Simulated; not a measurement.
# Ag4O10Pb2ZnWSr2, PBE: a self-consistent calculation at fixed positions

Program: an electronic-structure code (development build), plane waves with its own PAW datasets. The cell is a stack of two films. It was generated, and needn't be a real material.

## Input

Lengths are in Å, energies in eV and positions fractional. Keys for the starting density, mixing and convergence are left out.

```yaml
crystal:
  lattice:
    - [5.944503, 0.047523, -0.038574]
    - [2.82324, -5.213608, -0.0588]
    - [-0.072288, 0.085477, 10.886499]
  atoms:
    - { symbol: Ag, position: [0.803779, 0.69304, 0.467186] }
    - { symbol: Ag, position: [0.285316, 0.711769, 0.451009] }
    - { symbol: O, position: [0.591164, 0.156439, 0.068625] }
    - { symbol: O, position: [0.1487, 0.842625, 0.264929] }
    - { symbol: O, position: [0.558069, 0.002306, 0.322856] }
    - { symbol: O, position: [0.032582, 0.27654, 0.130657] }
    - { symbol: Pb, position: [0.426121, 0.884438, 0.138612] }
    - { symbol: Pb, position: [0.777141, 0.220882, 0.276183] }
    - { symbol: Ag, position: [0.295695, 0.211335, 0.459249] }
    - { symbol: Ag, position: [0.099918, 0.576157, 0.206163] }
    - { symbol: Zn, position: [0.285577, 0.100289, 0.801461] }
    - { symbol: W, position: [0.61589, 0.453126, 0.626027] }
    - { symbol: O, position: [0.114867, 0.941698, 0.895926] }
    - { symbol: O, position: [0.977724, 0.265464, 0.723058] }
    - { symbol: O, position: [0.428045, 0.253621, 0.720565] }
    - { symbol: O, position: [0.565078, 0.9825, 0.897565] }
    - { symbol: O, position: [0.472684, 0.812836, 0.715548] }
    - { symbol: O, position: [0.129239, 0.434127, 0.89633] }
    - { symbol: Sr, position: [0.941633, 0.773881, 0.710885] }
    - { symbol: Sr, position: [0.618734, 0.429259, 0.904039] }
kpoints:
  mp_grid: { grid: [4, 4, 2], shift: [0.0, 0.0, 0.5] }
magnetization:
  spin_polarized: false
scf:
  occupations: { method: fermi_dirac }
  lower_state_search: "off"
hamiltonian:
  pseudopotentials: { kind: paw }
  xc: pbe
basis:
  ecutwfc: 420
```

## Result

- Free energy: -80625.4158 eV per cell, -4031.2708 eV per atom (its zero depends on the PAW datasets)
- Energy extrapolated to zero smearing: -80625.1730 eV per cell
- Valence electrons: 210
- k-points at the start of the run: 16
- Spin: not polarised

Electrons near each atom are the smooth valence density's integral over a sphere (radii in Å: Ag 1.40, O 0.95, Pb 1.40, Zn 1.40, W 1.40, Sr 1.40). The spheres may overlap, only waves up to 11 Å⁻¹ are summed, and the values aren't ionic charges.

| Atom | Electrons |
|---|---|
| Ag 1 | 18.02 |
| Ag 2 | 18.10 |
| O 3 | 5.39 |
| O 4 | 5.73 |
| O 5 | 5.57 |
| O 6 | 5.48 |
| Pb 7 | 11.91 |
| Pb 8 | 11.90 |
| Ag 9 | 17.97 |
| Ag 10 | 18.35 |
| Zn 11 | 13.48 |
| W 12 | 12.06 |
| O 13 | 5.43 |
| O 14 | 5.57 |
| O 15 | 5.59 |
| O 16 | 5.46 |
| O 17 | 5.60 |
| O 18 | 5.39 |
| Sr 19 | 8.03 |
| Sr 20 | 8.01 |

Long-wave Fourier components of the smooth valence density, as its integral over the cell times exp(-iG·r), in electrons:

| h k l | d, Å | Re | Im |
|---|---|---|---|
| 0 0 1 | 10.885 | -24.9 | -10.0 |
| 0 0 2 | 5.442 | -12.0 | 12.6 |
| 1 0 0 | 5.250 | -9.47 | -23.9 |
| 0 1 0 | 5.236 | -0.08 | 3.20 |
| 1 1 0 | 5.088 | -19.5 | -2.34 |
| 0 1 -1 | 4.747 | 1.22 | -18.6 |
| 1 0 -1 | 4.736 | 8.56 | 14.2 |
| 1 0 1 | 4.721 | -1.32 | -12.9 |
| 0 1 1 | 4.689 | 26.9 | -15.6 |
| 1 1 -1 | 4.643 | -12.3 | -0.38 |
| 1 1 1 | 4.575 | 18.9 | -3.91 |
| 0 1 -2 | 3.803 | -9.43 | -2.72 |
| 1 0 -2 | 3.786 | -26.0 | 1.44 |
| 1 0 2 | 3.771 | -3.90 | -0.37 |

This state isn't known to be the ground state.
